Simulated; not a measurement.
# SmCl, HSE06: a self-consistent calculation at fixed positions

Program: an electronic-structure code (development build), plane waves with its own PAW datasets. The cell is a known structure type with other elements put in, at an estimated volume. It was generated, and needn't be a real material.

## Input

Lengths are in Å, energies in eV and positions fractional. Keys for the starting density, mixing and convergence are left out.

```yaml
crystal:
  lattice:
    - [0.0, 2.92777, 2.92777]
    - [2.92777, 0.0, 2.92777]
    - [2.92777, 2.92777, 0.0]
  atoms:
    - { symbol: Sm, position: [0.5, 0.5, 0.5] }
    - { symbol: Cl, position: [0.0, 0.0, 0.0] }
kpoints:
  mp_grid: { grid: [3, 3, 3], shift: [0, 0, 0] }
magnetization:
  spin_polarized: false
scf:
  occupations: { method: fermi_dirac, width: 0.1168 }
hamiltonian:
  pseudopotentials: { kind: paw }
  xc: hse06
basis:
  ecutwfc: 420
```

## Result

The hybrid ran on the mesh above. Its free energy and density were then corrected to a 5×5×5 mesh, by adding the change that a PBE run showed between the two meshes.

- Free energy: -9324.2592 eV per cell, -4662.1296 eV per atom (its zero depends on the PAW datasets)
- Valence electrons: 23
- Spin: not polarised

Electrons near each atom are the smooth valence density's integral over a sphere (radii in Å: Sm 1.40, Cl 1.28). The spheres may overlap, only waves up to 11 Å⁻¹ are summed, and the values aren't ionic charges.

| Atom | Electrons |
|---|---|
| Sm 1 | 13.84 |
| Cl 2 | 6.31 |

Long-wave Fourier components of the smooth valence density, as its integral over the cell times exp(-iG·r), in electrons:

| h k l | d, Å | Re | Im |
|---|---|---|---|
| 0 0 1 | 3.381 | -5.72 | 0.00 |
| 0 1 0 | 3.381 | -5.72 | 0.00 |
| 1 0 0 | 3.381 | -5.72 | 0.00 |
| 1 1 1 | 3.381 | -5.74 | 0.00 |
| 0 1 1 | 2.928 | 12.0 | 0.00 |
| 1 0 1 | 2.928 | 12.0 | 0.00 |
| 1 1 0 | 2.928 | 12.0 | 0.00 |
| 0 1 -1 | 2.070 | 7.12 | 0.00 |
| 1 0 -1 | 2.070 | 7.12 | 0.00 |
| 1 1 2 | 2.070 | 7.12 | 0.00 |
| 1 -1 0 | 2.070 | 7.12 | 0.00 |
| 1 2 1 | 2.070 | 7.12 | 0.00 |
| 2 1 1 | 2.070 | 7.12 | 0.00 |
| 1 1 -1 | 1.766 | -3.32 | 0.00 |

A later search on this cell and these settings reached a lower state, so the state above isn't the ground state.
